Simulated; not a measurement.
# O6Ti2Ni2, PBE +U: a self-consistent calculation at fixed positions

Program: an electronic-structure code (development build), plane waves with its own PAW datasets. The cell is strained, with displaced atoms. It was generated, and needn't be a real material.

## Input

Lengths are in Å, energies in eV and positions fractional. Keys for the starting density, mixing and convergence are left out.

```yaml
crystal:
  lattice:
    - [2.369212, -4.529254, -0.022917]
    - [-0.024552, 2.847299, -4.162614]
    - [3.140766, 4.516862, 0.046584]
  atoms:
    - { symbol: O, position: [0.53661, 0.803598, 0.662392] }
    - { symbol: O, position: [0.220538, 0.068473, 0.660184] }
    - { symbol: O, position: [0.927388, 0.469799, 0.688917] }
    - { symbol: O, position: [0.479289, 0.205531, 0.343244] }
    - { symbol: O, position: [0.795363, 0.919503, 0.353072] }
    - { symbol: O, position: [0.051927, 0.532272, 0.312657] }
    - { symbol: Ti, position: [0.143502, 0.85563, 0.43755], spin: 1.0 }
    - { symbol: Ti, position: [0.859811, 0.144427, 0.577309], spin: -1.0 }
    - { symbol: Ni, position: [0.348931, 0.647035, 0.049118], spin: 2.0 }
    - { symbol: Ni, position: [0.648418, 0.357781, 0.93608], spin: -2.0 }
kpoints:
  mp_grid: { grid: [4, 4, 4], shift: [0.0, 0.5, 0.0] }
magnetization:
  spin_polarized: true
scf:
  occupations: { method: fermi_dirac, width: 0.1172 }
hamiltonian:
  pseudopotentials: { kind: paw }
  xc: pbe
  hubbard:
    projectors: all-electron-ortho-atomic
    sites:
      - { species: Ni, l: d, u_eff: 3.41 }
      - { species: Ti, l: d, u_eff: 6.43 }
    double_counting: amf
basis:
  ecutwfc: 420
```

## Result

- Free energy: -20085.3904 eV per cell, -2008.5390 eV per atom (its zero depends on the PAW datasets)
- Energy extrapolated to zero smearing: -20085.3900 eV per cell
- Valence electrons: 96
- k-points at the start of the run: 32
- Spin: collinear
- Total spin moment of the cell: about 0.0 μB

Electrons near each atom are the smooth valence density's integral over a sphere (radii in Å: O 0.95, Ti 1.40, Ni 1.38). The spheres may overlap, only waves up to 11 Å⁻¹ are summed, and the values aren't ionic charges. The spin moments are the program's own, from other spheres that don't overlap.

| Atom | Electrons | Spin moment, μB |
|---|---|---|
| O 1 | 5.83 | -0.01 |
| O 2 | 5.83 | 0.00 |
| O 3 | 5.79 | 0.00 |
| O 4 | 5.79 | 0.01 |
| O 5 | 5.82 | 0.00 |
| O 6 | 5.78 | 0.00 |
| Ti 7 | 13.48 | -0.01 |
| Ti 8 | 13.26 | 0.01 |
| Ni 9 | 16.91 | 1.66 |
| Ni 10 | 16.97 | -1.65 |

Long-wave Fourier components of the smooth valence density, as the integral over the cell of the density times exp(-iG·r), in electrons:

| h k l | d, Å | Re | Im |
|---|---|---|---|
| 0 0 1 | 4.667 | -3.78 | 2.49 |
| 1 0 0 | 4.217 | -4.97 | 0.76 |
| 1 -1 -1 | 4.189 | -6.00 | 1.42 |
| 0 1 0 | 4.183 | -5.56 | 0.62 |
| 1 0 -1 | 3.753 | -14.5 | 0.03 |
| 1 -1 0 | 3.729 | -16.5 | -1.41 |
| 0 1 1 | 3.692 | -18.0 | 0.29 |
| 0 1 -1 | 2.744 | -34.2 | 0.13 |
| 1 0 1 | 2.739 | -30.5 | -1.57 |
| 1 -1 -2 | 2.733 | -29.3 | 0.97 |
| 2 -1 -1 | 2.556 | 26.6 | 0.37 |
| 1 1 0 | 2.542 | 24.9 | -0.37 |
| 1 -2 -1 | 2.522 | 26.2 | 0.54 |
| 1 0 -2 | 2.373 | 0.71 | -0.73 |

This state isn't known to be the ground state.
